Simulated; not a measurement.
# CCs, a composed functional: a self-consistent calculation at fixed positions

Program: an electronic-structure code (development build), plane waves with its own PAW datasets. The cell is a known structure type with other elements put in, at an estimated volume. It was generated, and needn't be a real material.

## Input

Lengths are in Å, energies in eV and positions fractional. Keys for the starting density, mixing and convergence are left out.

```yaml
crystal:
  lattice:
    - [0.0, 2.803148, 2.803148]
    - [2.803148, 0.0, 2.803148]
    - [2.803148, 2.803148, 0.0]
  atoms:
    - { symbol: C, position: [0.5, 0.5, 0.5] }
    - { symbol: Cs, position: [0.0, 0.0, 0.0] }
kpoints:
  mp_grid: { grid: [6, 6, 6], shift: [0.0, 0.0, 0.0] }
magnetization:
  spin_polarized: false
scf:
  occupations: { method: fermi_dirac }
  lower_state_search: "off"
hamiltonian:
  pseudopotentials: { kind: paw }
  xc: { exchange: r2scan, correlation: pbe }
basis:
  ecutwfc: 500
```

## Result

- Free energy: -5930.9969 eV per cell, -2965.4984 eV per atom (its zero depends on the PAW datasets)
- Energy extrapolated to zero smearing: -5930.9649 eV per cell
- Valence electrons: 13
- k-points at the start of the run: 16
- Spin: not polarised

Electrons near each atom are the smooth valence density's integral over a sphere (radii in Å: C 1.06, Cs 1.40). The spheres may overlap, only waves up to 11 Å⁻¹ are summed, and the values aren't ionic charges.

| Atom | Electrons |
|---|---|
| C 1 | 3.27 |
| Cs 2 | 6.74 |

Long-wave Fourier components of the smooth valence density, as its integral over the cell times exp(-iG·r), in electrons:

| h k l | d, Å | Re | Im |
|---|---|---|---|
| 0 0 1 | 3.237 | 0.88 | 0.00 |
| 0 1 0 | 3.237 | 0.88 | 0.00 |
| 1 0 0 | 3.237 | 0.88 | 0.00 |
| 1 1 1 | 3.237 | 0.88 | 0.00 |
| 0 1 1 | 2.803 | 4.66 | 0.00 |
| 1 0 1 | 2.803 | 4.66 | 0.00 |
| 1 1 0 | 2.803 | 4.66 | 0.00 |
| 0 1 -1 | 1.982 | 1.55 | 0.00 |
| 1 0 -1 | 1.982 | 1.55 | 0.00 |
| 1 1 2 | 1.982 | 1.55 | 0.00 |
| 1 -1 0 | 1.982 | 1.55 | 0.00 |
| 1 2 1 | 1.982 | 1.55 | 0.00 |
| 2 1 1 | 1.982 | 1.55 | 0.00 |
| 0 1 2 | 1.690 | -0.70 | 0.00 |

This state isn't known to be the ground state.
